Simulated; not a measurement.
# V2O6Pb2, PBE +U: a self-consistent calculation at fixed positions

Program: an electronic-structure code (development build), plane waves with its own PAW datasets. The cell is a known structure type with other elements put in, at an estimated volume. It was generated, and needn't be a real material.

## Input

Lengths are in Å, energies in eV and positions fractional. Keys for the starting density, mixing and convergence are left out.

```yaml
crystal:
  lattice:
    - [3.88644626, 0.0, 0.0]
    - [0.0, 3.88644626, 0.0]
    - [0.0, 0.0, 7.77289252]
  atoms:
    - { symbol: V, position: [0.0, 0.0, 0.0], spin: 1.0 }
    - { symbol: V, position: [0.0, 0.0, 0.5], spin: 1.0 }
    - { symbol: O, position: [0.5, 0.0, 0.0] }
    - { symbol: O, position: [0.5, 0.0, 0.5] }
    - { symbol: O, position: [0.0, 0.5, 0.0] }
    - { symbol: O, position: [0.0, 0.5, 0.5] }
    - { symbol: O, position: [0.0, 0.0, 0.25] }
    - { symbol: O, position: [0.0, 0.0, 0.75] }
    - { symbol: Pb, position: [0.5, 0.5, 0.25] }
    - { symbol: Pb, position: [0.5, 0.5, 0.75] }
kpoints:
  mp_grid: { grid: [5, 5, 3], shift: [0.0, 0.0, 0.5] }
magnetization:
  spin_polarized: true
scf:
  occupations: { method: fermi_dirac }
hamiltonian:
  pseudopotentials: { kind: paw }
  xc: pbe
  hubbard:
    projectors: all-electron-ortho-atomic
    sites: [{ species: V, l: d, u_eff: 4.86 }]
basis:
  ecutwfc: 420
```

## Result

- Free energy: -33037.1108 eV per cell, -3303.7111 eV per atom (its zero depends on the PAW datasets)
- Energy extrapolated to zero smearing: -33037.1081 eV per cell
- Valence electrons: 90
- k-points at the start of the run: 38 (the crystal's symmetry wasn't imposed)
- Spin: collinear
- Total spin moment of the cell: about 2.0 μB

Electrons near each atom are the smooth valence density's integral over a sphere (radii in Å: V 1.40, O 0.95, Pb 1.40). The spheres may overlap, only waves up to 11 Å⁻¹ are summed, and the values aren't ionic charges. The spin moments are the program's own, from other spheres that don't overlap.

| Atom | Electrons | Spin moment, μB |
|---|---|---|
| V 1 | 13.15 | 0.88 |
| V 2 | 13.15 | 0.88 |
| O 3 | 5.72 | -0.04 |
| O 4 | 5.72 | -0.04 |
| O 5 | 5.72 | -0.04 |
| O 6 | 5.72 | -0.04 |
| O 7 | 5.72 | -0.03 |
| O 8 | 5.72 | -0.03 |
| Pb 9 | 11.82 | 0.00 |
| Pb 10 | 11.82 | 0.00 |

Long-wave Fourier components of the smooth valence density, as the integral over the cell of the density times exp(-iG·r), in electrons:

| h k l | d, Å | Re | Im |
|---|---|---|---|
| 0 0 2 | 3.886 | 10.6 | 0.00 |
| 0 1 0 | 3.886 | 10.7 | 0.00 |
| 1 0 0 | 3.886 | 10.7 | 0.00 |
| 0 1 2 | 2.748 | 20.3 | 0.00 |
| 0 1 -2 | 2.748 | 20.3 | 0.00 |
| 1 0 2 | 2.748 | 20.3 | 0.00 |
| 1 0 -2 | 2.748 | 20.3 | 0.00 |
| 1 1 0 | 2.748 | 20.3 | 0.00 |
| 1 -1 0 | 2.748 | 20.3 | 0.00 |
| 1 1 1 | 2.591 | 0.11 | 0.00 |
| 1 1 -1 | 2.591 | 0.11 | 0.00 |
| 1 -1 1 | 2.591 | -0.11 | 0.00 |
| 1 -1 -1 | 2.591 | -0.11 | 0.00 |
| 1 1 2 | 2.244 | -18.7 | 0.00 |

This state isn't known to be the ground state.
